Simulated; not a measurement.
# Li6Au6, a composed functional: a self-consistent calculation at fixed positions

Program: an electronic-structure code (development build), plane waves with its own PAW datasets. The cell is a slab in vacuum. It was generated, and needn't be a real material.

## Input

Lengths are in Å, energies in eV and positions fractional. Keys for the starting density, mixing and convergence are left out.

```yaml
crystal:
  lattice:
    - [2.816915, 0.0, 0.0]
    - [0.063854, -4.271011, 0.0]
    - [0.0, 0.0, 24.425982]
  atoms:
    - { symbol: Li, position: [0.443507, 0.990539, 0.084258] }
    - { symbol: Li, position: [0.898727, 0.982392, 0.178427] }
    - { symbol: Li, position: [0.469065, 0.975283, 0.274111] }
    - { symbol: Li, position: [0.963295, 0.96566, 0.377993] }
    - { symbol: Li, position: [0.458777, 0.988572, 0.477926] }
    - { symbol: Li, position: [0.016486, 0.012626, 0.572314] }
    - { symbol: Au, position: [0.387197, 0.504955, 0.017009] }
    - { symbol: Au, position: [0.893666, 0.521679, 0.118858] }
    - { symbol: Au, position: [0.490742, 0.487754, 0.214536] }
    - { symbol: Au, position: [0.902255, 0.485105, 0.311256] }
    - { symbol: Au, position: [0.508199, 0.47973, 0.409229] }
    - { symbol: Au, position: [0.9932, 0.45619, 0.507848] }
kpoints:
  mp_grid: { grid: [6, 4, 1], shift: [0.5, 0.5, 0.0] }
magnetization:
  spin_polarized: false
scf:
  occupations: { method: fermi_dirac }
  lower_state_search: "off"
hamiltonian:
  pseudopotentials: { kind: paw }
  xc: { exchange: pbe, correlation: pbe }
basis:
  ecutwfc: 420
```

## Result

- Free energy: -80126.7881 eV per cell, -6677.2323 eV per atom (its zero depends on the PAW datasets)
- Energy extrapolated to zero smearing: -80126.7413 eV per cell
- Valence electrons: 132
- k-points at the start of the run: 12
- Spin: not polarised

Electrons near each atom are the smooth valence density's integral over a sphere (radii in Å: Li 1.40, Au 1.40). The spheres may overlap, only waves up to 11 Å⁻¹ are summed, and the values aren't ionic charges.

| Atom | Electrons |
|---|---|
| Li 1 | 2.93 |
| Li 2 | 3.11 |
| Li 3 | 3.04 |
| Li 4 | 3.00 |
| Li 5 | 3.05 |
| Li 6 | 2.62 |
| Au 7 | 17.75 |
| Au 8 | 17.99 |
| Au 9 | 18.04 |
| Au 10 | 18.00 |
| Au 11 | 17.98 |
| Au 12 | 17.90 |

Long-wave Fourier components of the smooth valence density, as its integral over the cell times exp(-iG·r), in electrons:

| h k l | d, Å | Re | Im |
|---|---|---|---|
| 0 0 1 | 24.426 | -9.35 | -68.2 |
| 0 0 2 | 12.213 | 17.2 | -4.89 |
| 0 0 3 | 8.142 | -6.84 | -13.4 |
| 0 0 4 | 6.106 | 14.6 | -5.96 |
| 0 0 5 | 4.885 | -0.75 | -0.77 |
| 0 1 0 | 4.271 | -74.8 | -4.76 |
| 0 1 1 | 4.207 | -0.37 | 47.9 |
| 0 1 -1 | 4.207 | 1.00 | -32.6 |
| 0 0 6 | 4.071 | 12.3 | -6.94 |
| 0 1 2 | 4.032 | -7.20 | -2.35 |
| 0 1 -2 | 4.032 | -13.9 | -2.63 |
| 0 1 3 | 3.782 | 2.52 | 12.5 |
| 0 1 -3 | 3.782 | -1.82 | -7.80 |
| 0 1 4 | 3.500 | -11.8 | -3.21 |

This state isn't known to be the ground state.
